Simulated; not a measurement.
# N2FeSi2, r2SCANh: a self-consistent calculation at fixed positions

Program: an electronic-structure code (development build), plane waves with its own PAW datasets. The cell is a known structure type with other elements put in, then strained and with its atoms displaced. It was generated, and needn't be a real material.

## Input

Lengths are in Å, energies in eV and positions fractional. Keys for the starting density, mixing and convergence are left out.

```yaml
crystal:
  lattice:
    - [0.058007, 3.721807, 0.019463]
    - [3.654298, 0.058007, 0.187376]
    - [1.640089, 1.867465, -4.042686]
  atoms:
    - { symbol: "N", position: [0.777914, 0.260835, 0.495125] }
    - { symbol: "N", position: [0.23235, 0.747689, 0.519897] }
    - { symbol: Fe, position: [0.005968, 0.007818, 0.002834], spin: 4.0 }
    - { symbol: Si, position: [0.404745, 0.397191, 0.262405] }
    - { symbol: Si, position: [0.573876, 0.608977, 0.755346] }
kpoints:
  mp_grid: { grid: [3, 3, 3], shift: [0, 0, 0] }
magnetization:
  spin_polarized: true
scf:
  occupations: { method: fermi_dirac }
hamiltonian:
  pseudopotentials: { kind: paw }
  xc: r2scanh
basis:
  ecutwfc: 500
```

## Result

The hybrid ran on the mesh above. Its free energy and density were then corrected to a 5×5×4 mesh, by adding the change that an r2SCAN run showed between the two meshes.

- Free energy: -6528.3293 eV per cell, -1305.6659 eV per atom (its zero depends on the PAW datasets)
- Valence electrons: 34
- k-points at the start of the run: 14
- Spin: collinear
- Total spin moment of the cell: about 3.5 μB

Electrons near each atom are the smooth valence density's integral over a sphere (radii in Å: N 1.02, Fe 1.40, Si 1.40). The spheres may overlap, only waves up to 11 Å⁻¹ are summed, and the values aren't ionic charges. The spin moments are the program's own, from other spheres that don't overlap.

| Atom | Electrons | Spin moment, μB |
|---|---|---|
| N 1 | 4.86 | 0.03 |
| N 2 | 4.89 | 0.03 |
| Fe 3 | 15.10 | 3.21 |
| Si 4 | 3.92 | 0.01 |
| Si 5 | 3.97 | 0.00 |

Long-wave Fourier components of the smooth valence density, as its integral over the cell times exp(-iG·r), in electrons:

| h k l | d, Å | Re | Im |
|---|---|---|---|
| 0 0 1 | 4.130 | 4.93 | 0.16 |
| 0 1 0 | 3.464 | 9.54 | -0.54 |
| 1 0 0 | 3.402 | 10.7 | -0.67 |
| 1 0 1 | 3.382 | 10.1 | -0.66 |
| 0 1 1 | 3.210 | 9.92 | -0.66 |
| 1 1 1 | 2.642 | 5.57 | -0.46 |
| 1 -1 0 | 2.562 | 5.49 | 0.25 |
| 0 1 -1 | 2.313 | 10.5 | -0.29 |
| 1 1 0 | 2.312 | 15.1 | -1.13 |
| 1 -1 1 | 2.245 | 14.4 | -0.33 |
| 1 0 -1 | 2.222 | 8.21 | -0.20 |
| 1 0 2 | 2.204 | 9.37 | -0.69 |
| 1 1 2 | 2.148 | 13.6 | -1.84 |
| 1 -1 -1 | 2.115 | 13.6 | 0.46 |

This state isn't known to be the ground state. A hybrid can settle in a wrong state on a partly filled d or f shell, so these values are doubtful.
